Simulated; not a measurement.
# Au8Y6, PBE: a self-consistent calculation at fixed positions

Program: an electronic-structure code (development build), plane waves with its own PAW datasets. The cell is strained, with displaced atoms. It was generated, and needn't be a real material.

## Input

Lengths are in Å, energies in eV and positions fractional. Keys for the starting density, mixing and convergence are left out.

```yaml
crystal:
  lattice:
    - [6.866657, 4.089436, 2.142828]
    - [-6.651177, 3.770244, 2.037961]
    - [-0.168688, -7.801696, 1.977871]
  atoms:
    - { symbol: Au, position: [0.462889, 0.808403, 0.976072] }
    - { symbol: Au, position: [0.964748, 0.482269, 0.841393] }
    - { symbol: Au, position: [0.751927, 0.901792, 0.408992] }
    - { symbol: Au, position: [0.532698, 0.228781, 0.051631] }
    - { symbol: Au, position: [0.037759, 0.503266, 0.183901] }
    - { symbol: Au, position: [0.263051, 0.0962, 0.584133] }
    - { symbol: Au, position: [0.991189, 0.011975, 0.990191] }
    - { symbol: Au, position: [0.499529, 0.519032, 0.483905] }
    - { symbol: "Y", position: [0.24939, 0.37764, 0.01217] }
    - { symbol: "Y", position: [0.059794, 0.312439, 0.467925] }
    - { symbol: "Y", position: [0.348026, 0.000536, 0.22535] }
    - { symbol: "Y", position: [0.722835, 0.607407, 0.008177] }
    - { symbol: "Y", position: [0.94206, 0.684284, 0.555841] }
    - { symbol: "Y", position: [0.598554, 0.022872, 0.711367] }
kpoints:
  mp_grid: { grid: [3, 4, 4], shift: [0.5, 0.5, 0.5] }
magnetization:
  spin_polarized: false
scf:
  occupations: { method: fermi_dirac }
  lower_state_search: "off"
hamiltonian:
  pseudopotentials: { kind: paw }
  xc: pbe
basis:
  ecutwfc: 420
```

## Result

- Free energy: -128296.8016 eV per cell, -9164.0573 eV per atom (its zero depends on the PAW datasets)
- Energy extrapolated to zero smearing: -128296.6439 eV per cell
- Valence electrons: 218
- k-points at the start of the run: 24
- Spin: not polarised

Electrons near each atom are the smooth valence density's integral over a sphere (radii in Å: Au 1.40, Y 1.40). The spheres may overlap, only waves up to 11 Å⁻¹ are summed, and the values aren't ionic charges.

| Atom | Electrons |
|---|---|
| Au 1 | 17.88 |
| Au 2 | 18.04 |
| Au 3 | 17.89 |
| Au 4 | 17.93 |
| Au 5 | 18.01 |
| Au 6 | 17.91 |
| Au 7 | 17.92 |
| Au 8 | 17.82 |
| Y 9 | 8.96 |
| Y 10 | 8.79 |
| Y 11 | 8.89 |
| Y 12 | 8.83 |
| Y 13 | 8.81 |
| Y 14 | 8.84 |

Long-wave Fourier components of the smooth valence density, as its integral over the cell times exp(-iG·r), in electrons:

| h k l | d, Å | Re | Im |
|---|---|---|---|
| 1 0 -1 | 6.905 | 3.55 | -4.15 |
| 1 -1 0 | 6.753 | 2.73 | 0.33 |
| 0 1 -1 | 6.630 | -6.58 | -8.30 |
| 1 0 0 | 5.524 | 1.31 | -2.03 |
| 0 1 0 | 5.418 | -0.21 | -3.45 |
| 0 0 1 | 5.410 | 19.1 | -5.26 |
| 1 1 -1 | 4.285 | -10.5 | -2.48 |
| 1 -1 -1 | 4.240 | -34.7 | 2.14 |
| 1 -1 1 | 4.204 | -22.6 | -4.46 |
| 2 -1 -1 | 3.982 | 19.0 | 1.27 |
| 1 1 -2 | 3.907 | 20.6 | -13.5 |
| 1 -2 1 | 3.824 | 26.8 | 5.96 |
| 2 0 -1 | 3.693 | 41.3 | -1.62 |
| 2 -1 0 | 3.643 | -18.3 | 8.45 |

This state isn't known to be the ground state.
